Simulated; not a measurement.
# Li3LaBi2, PBE: a self-consistent calculation at fixed positions

Program: an electronic-structure code (development build), plane waves with its own PAW datasets. The cell is strained, with displaced atoms. It was generated, and needn't be a real material.

## Input

Lengths are in Å, energies in eV and positions fractional. Keys for the starting density, mixing and convergence are left out.

```yaml
crystal:
  lattice:
    - [4.796049, 0.044957, 0.015689]
    - [-2.359091, 4.062608, 0.033744]
    - [0.025174, 0.077055, 7.556642]
  atoms:
    - { symbol: Li, position: [0.332917, 0.678942, 0.645972] }
    - { symbol: Li, position: [0.675699, 0.310329, 0.358378] }
    - { symbol: Li, position: [0.010308, 0.002166, 0.498612] }
    - { symbol: La, position: [0.999667, 0.984863, 0.999139] }
    - { symbol: Bi, position: [0.329757, 0.678288, 0.250506] }
    - { symbol: Bi, position: [0.665738, 0.320957, 0.746801] }
kpoints:
  mp_grid: { grid: [4, 5, 3], shift: [0.0, 0.0, 0.0] }
magnetization:
  spin_polarized: false
scf:
  occupations: { method: fermi_dirac }
  lower_state_search: "off"
hamiltonian:
  pseudopotentials: { kind: paw }
  xc: pbe
basis:
  ecutwfc: 420
```

## Result

- Free energy: -31661.6587 eV per cell, -5276.9431 eV per atom (its zero depends on the PAW datasets)
- Energy extrapolated to zero smearing: -31661.6526 eV per cell
- Valence electrons: 50
- k-points at the start of the run: 31
- Spin: not polarised

Electrons near each atom are the smooth valence density's integral over a sphere (radii in Å: Li 1.40, La 1.40, Bi 1.40). The spheres may overlap, only waves up to 11 Å⁻¹ are summed, and the values aren't ionic charges.

| Atom | Electrons |
|---|---|
| Li 1 | 2.70 |
| Li 2 | 2.70 |
| Li 3 | 2.47 |
| La 4 | 8.16 |
| Bi 5 | 13.02 |
| Bi 6 | 13.02 |

Long-wave Fourier components of the smooth valence density, as its integral over the cell times exp(-iG·r), in electrons:

| h k l | d, Å | Re | Im |
|---|---|---|---|
| 0 0 1 | 7.555 | 2.78 | 0.07 |
| 1 0 0 | 4.170 | -4.23 | -0.22 |
| 1 -1 0 | 4.102 | -6.50 | -0.66 |
| 0 1 0 | 4.084 | -2.67 | 0.47 |
| 0 0 2 | 3.778 | -13.1 | -0.21 |
| 1 0 1 | 3.675 | -9.31 | -0.39 |
| 1 0 -1 | 3.626 | 18.3 | 0.25 |
| 0 1 1 | 3.623 | 18.5 | 0.68 |
| 1 -1 -1 | 3.612 | -8.22 | -0.64 |
| 1 -1 1 | 3.598 | 17.9 | 0.02 |
| 0 1 -1 | 3.563 | -9.79 | 0.80 |
| 1 0 2 | 2.822 | 10.2 | 0.34 |
| 0 1 2 | 2.802 | 14.8 | 0.51 |
| 1 -1 -2 | 2.785 | 11.5 | -0.46 |

This state isn't known to be the ground state.
